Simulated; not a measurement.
# S12Yb3, PBE: a self-consistent calculation at fixed positions

Program: an electronic-structure code (development build), plane waves with its own PAW datasets. The cell is a crystal's, with a point defect. It was generated, and needn't be a real material.

## Input

Lengths are in Å, energies in eV and positions fractional. Keys for the starting density, mixing and convergence are left out.

```yaml
crystal:
  lattice:
    - [7.417339, -0.122536, 0.01508]
    - [-0.133709, 7.861792, 0.02414]
    - [0.010746, 0.015765, 5.251404]
  atoms:
    - { symbol: S, position: [0.01811, 0.228047, 0.907191] }
    - { symbol: S, position: [0.489733, 0.76077, 0.369251] }
    - { symbol: S, position: [0.511485, 0.269548, 0.55096] }
    - { symbol: S, position: [0.987257, 0.782394, 0.080779] }
    - { symbol: S, position: [0.167025, 0.082752, 0.359945] }
    - { symbol: S, position: [0.345056, 0.940974, 0.848981] }
    - { symbol: S, position: [0.680825, 0.41882, 0.16489] }
    - { symbol: S, position: [0.865829, 0.561915, 0.662304] }
    - { symbol: S, position: [0.822584, 0.943793, 0.634271] }
    - { symbol: S, position: [0.65821, 0.082766, 0.156704] }
    - { symbol: S, position: [0.342025, 0.553674, 0.872565] }
    - { symbol: S, position: [0.185439, 0.440836, 0.335032] }
    - { symbol: Yb, position: [0.133791, 0.762913, 0.539518] }
    - { symbol: Yb, position: [0.873729, 0.232096, 0.428108] }
    - { symbol: Yb, position: [0.651832, 0.746732, 0.98318] }
kpoints:
  mp_grid: { grid: [3, 3, 4], shift: [0.0, 0.5, 0.0] }
magnetization:
  spin_polarized: false
scf:
  occupations: { method: fermi_dirac }
  lower_state_search: "off"
hamiltonian:
  pseudopotentials: { kind: paw }
  xc: pbe
basis:
  ecutwfc: 420
```

## Result

- Free energy: -52209.9309 eV per cell, -3480.6621 eV per atom (its zero depends on the PAW datasets)
- Energy extrapolated to zero smearing: -52209.6084 eV per cell
- Valence electrons: 144
- k-points at the start of the run: 19
- Spin: not polarised

Electrons near each atom are the smooth valence density's integral over a sphere (radii in Å: S 1.32, Yb 1.40). The spheres may overlap, only waves up to 11 Å⁻¹ are summed, and the values aren't ionic charges.

| Atom | Electrons |
|---|---|
| S 1 | 4.96 |
| S 2 | 5.20 |
| S 3 | 4.89 |
| S 4 | 5.17 |
| S 5 | 5.09 |
| S 6 | 5.01 |
| S 7 | 5.12 |
| S 8 | 5.16 |
| S 9 | 5.20 |
| S 10 | 5.12 |
| S 11 | 4.97 |
| S 12 | 4.97 |
| Yb 13 | 22.16 |
| Yb 14 | 22.39 |
| Yb 15 | 22.28 |

Long-wave Fourier components of the smooth valence density, as its integral over the cell times exp(-iG·r), in electrons:

| h k l | d, Å | Re | Im |
|---|---|---|---|
| 0 1 0 | 7.858 | 5.02 | 20.1 |
| 1 0 0 | 7.414 | 17.1 | 16.9 |
| 1 -1 0 | 5.485 | -9.71 | 13.3 |
| 1 1 0 | 5.305 | 16.9 | -11.3 |
| 0 0 1 | 5.251 | -17.7 | -4.27 |
| 0 1 1 | 4.379 | -21.3 | 18.7 |
| 0 1 -1 | 4.354 | 13.9 | 19.5 |
| 1 0 1 | 4.294 | -24.3 | 15.1 |
| 1 0 -1 | 4.277 | -40.2 | 18.0 |
| 0 2 0 | 3.929 | -50.3 | -0.87 |
| 1 -1 -1 | 3.796 | 25.0 | 7.23 |
| 1 -1 1 | 3.791 | 42.6 | 14.6 |
| 1 1 1 | 3.745 | -42.7 | -17.7 |
| 1 1 -1 | 3.719 | -30.5 | -6.77 |

This state isn't known to be the ground state.
